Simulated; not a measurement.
# ReBr6K2Ru, a composed functional: a self-consistent calculation at fixed positions

Program: an electronic-structure code (development build), plane waves with its own PAW datasets. The cell is a crystal's, with a point defect. It was generated, and needn't be a real material.

## Input

Lengths are in Å, energies in eV and positions fractional. Keys for the starting density, mixing and convergence are left out.

```yaml
crystal:
  lattice:
    - [0.038541, 5.328962, 5.263146]
    - [5.297961, 0.020941, 5.280746]
    - [5.234213, 5.282815, 0.084689]
  atoms:
    - { symbol: Re, position: [0.012569, 0.958749, 0.00392] }
    - { symbol: Br, position: [0.779197, 0.223655, 0.240543] }
    - { symbol: Br, position: [0.261949, 0.723162, 0.244541] }
    - { symbol: Br, position: [0.247588, 0.756452, 0.752245] }
    - { symbol: Br, position: [0.770497, 0.211408, 0.781873] }
    - { symbol: Br, position: [0.271294, 0.234246, 0.722142] }
    - { symbol: Br, position: [0.801588, 0.730605, 0.22449] }
    - { symbol: K, position: [0.249471, 0.250491, 0.236805] }
    - { symbol: K, position: [0.743998, 0.731969, 0.789519] }
    - { symbol: Ru, position: [0.513171, 0.43141, 0.570149] }
kpoints:
  mp_grid: { grid: [3, 3, 3], shift: [0.0, 0.5, 0.5] }
magnetization:
  spin_polarized: false
scf:
  occupations: { method: fermi_dirac }
  lower_state_search: "off"
hamiltonian:
  pseudopotentials: { kind: paw }
  xc: { exchange: r2scan, correlation: pbe }
basis:
  ecutwfc: 500
```

## Result

- Free energy: -36613.5273 eV per cell, -3661.3527 eV per atom (its zero depends on the PAW datasets)
- Energy extrapolated to zero smearing: -36613.3641 eV per cell
- Valence electrons: 91
- k-points at the start of the run: 14
- Spin: not polarised

Electrons near each atom are the smooth valence density's integral over a sphere (radii in Å: Re 1.40, Br 1.40, K 1.40, Ru 1.40). The spheres may overlap, only waves up to 11 Å⁻¹ are summed, and the values aren't ionic charges.

| Atom | Electrons |
|---|---|
| Re 1 | 13.71 |
| Br 2 | 6.16 |
| Br 3 | 6.15 |
| Br 4 | 6.28 |
| Br 5 | 6.29 |
| Br 6 | 6.26 |
| Br 7 | 6.33 |
| K 8 | 7.78 |
| K 9 | 7.78 |
| Ru 10 | 14.87 |

Long-wave Fourier components of the smooth valence density, as its integral over the cell times exp(-iG·r), in electrons:

| h k l | d, Å | Re | Im |
|---|---|---|---|
| 1 1 1 | 6.126 | 0.05 | 3.22 |
| 0 1 0 | 6.094 | 0.19 | -2.51 |
| 1 0 0 | 6.066 | 0.99 | -0.26 |
| 0 0 1 | 5.995 | 4.18 | 5.22 |
| 1 0 1 | 5.295 | 20.4 | -6.43 |
| 0 1 1 | 5.246 | 21.2 | 6.37 |
| 1 1 0 | 5.229 | 20.9 | 7.76 |
| 2 1 1 | 3.744 | 25.2 | 0.37 |
| 1 2 1 | 3.740 | 23.6 | 8.43 |
| 1 -1 0 | 3.736 | 23.2 | -8.39 |
| 1 1 2 | 3.717 | 22.9 | -3.54 |
| 0 1 -1 | 3.697 | 20.4 | 11.6 |
| 1 0 -1 | 3.668 | 24.6 | 8.39 |
| 2 1 2 | 3.199 | 2.42 | 6.54 |

This state isn't known to be the ground state.
